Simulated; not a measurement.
# Cu2C2CaP2, PBE: a self-consistent calculation at fixed positions

Program: an electronic-structure code (development build), plane waves with its own PAW datasets. The cell is a known structure type with other elements put in, at an estimated volume. It was generated, and needn't be a real material.

## Input

Lengths are in Å, energies in eV and positions fractional. Keys for the starting density, mixing and convergence are left out.

```yaml
crystal:
  lattice:
    - [2.605065, 4.512104, 0.0]
    - [-2.605065, 4.512104, 0.0]
    - [0.0, 0.0, 7.714614]
  atoms:
    - { symbol: Cu, position: [0.6667, 0.6666, 0.7] }
    - { symbol: Cu, position: [0.3333, 0.3334, 0.3] }
    - { symbol: C, position: [0.6667, 0.6666, 0.45] }
    - { symbol: C, position: [0.3333, 0.3334, 0.55] }
    - { symbol: Ca, position: [0.0, 0.0, 0.0] }
    - { symbol: P, position: [0.6667, 0.6666, 0.25] }
    - { symbol: P, position: [0.3333, 0.3334, 0.75] }
kpoints:
  mp_grid: { grid: [4, 4, 3], shift: [0.0, 0.0, 0.0] }
magnetization:
  spin_polarized: false
scf:
  occupations: { method: fermi_dirac, width: 0.0846 }
  lower_state_search: "off"
hamiltonian:
  pseudopotentials: { kind: paw }
  xc: pbe
basis:
  ecutwfc: 420
```

## Result

- Free energy: -17072.4881 eV per cell, -2438.9269 eV per atom (its zero depends on the PAW datasets)
- Energy extrapolated to zero smearing: -17072.4252 eV per cell
- Valence electrons: 66
- k-points at the start of the run: 17
- Spin: not polarised

Electrons near each atom are the smooth valence density's integral over a sphere (radii in Å: Cu 1.40, C 1.06, Ca 1.40, P 1.39). The spheres may overlap, only waves up to 11 Å⁻¹ are summed, and the values aren't ionic charges.

| Atom | Electrons |
|---|---|
| Cu 1 | 18.35 |
| Cu 2 | 18.35 |
| C 3 | 3.86 |
| C 4 | 3.86 |
| Ca 5 | 8.21 |
| P 6 | 5.04 |
| P 7 | 5.04 |

Long-wave Fourier components of the smooth valence density, as its integral over the cell times exp(-iG·r), in electrons:

| h k l | d, Å | Re | Im |
|---|---|---|---|
| 0 0 1 | 7.715 | -9.65 | 0.00 |
| 0 1 0 | 4.512 | -15.9 | 0.00 |
| 1 0 0 | 4.512 | -15.9 | 0.00 |
| 1 1 0 | 4.512 | -15.9 | 0.00 |
| 0 1 1 | 3.895 | -5.90 | 0.00 |
| 0 1 -1 | 3.895 | 34.4 | 0.00 |
| 1 0 1 | 3.895 | -5.91 | 0.00 |
| 1 0 -1 | 3.895 | 34.4 | 0.00 |
| 1 1 1 | 3.895 | 34.4 | 0.00 |
| 1 1 -1 | 3.895 | -5.91 | 0.00 |
| 0 0 2 | 3.857 | -19.8 | 0.00 |
| 0 1 2 | 2.932 | 29.3 | 0.00 |
| 0 1 -2 | 2.932 | 4.60 | 0.00 |
| 1 0 2 | 2.932 | 29.3 | 0.00 |

This state isn't known to be the ground state.
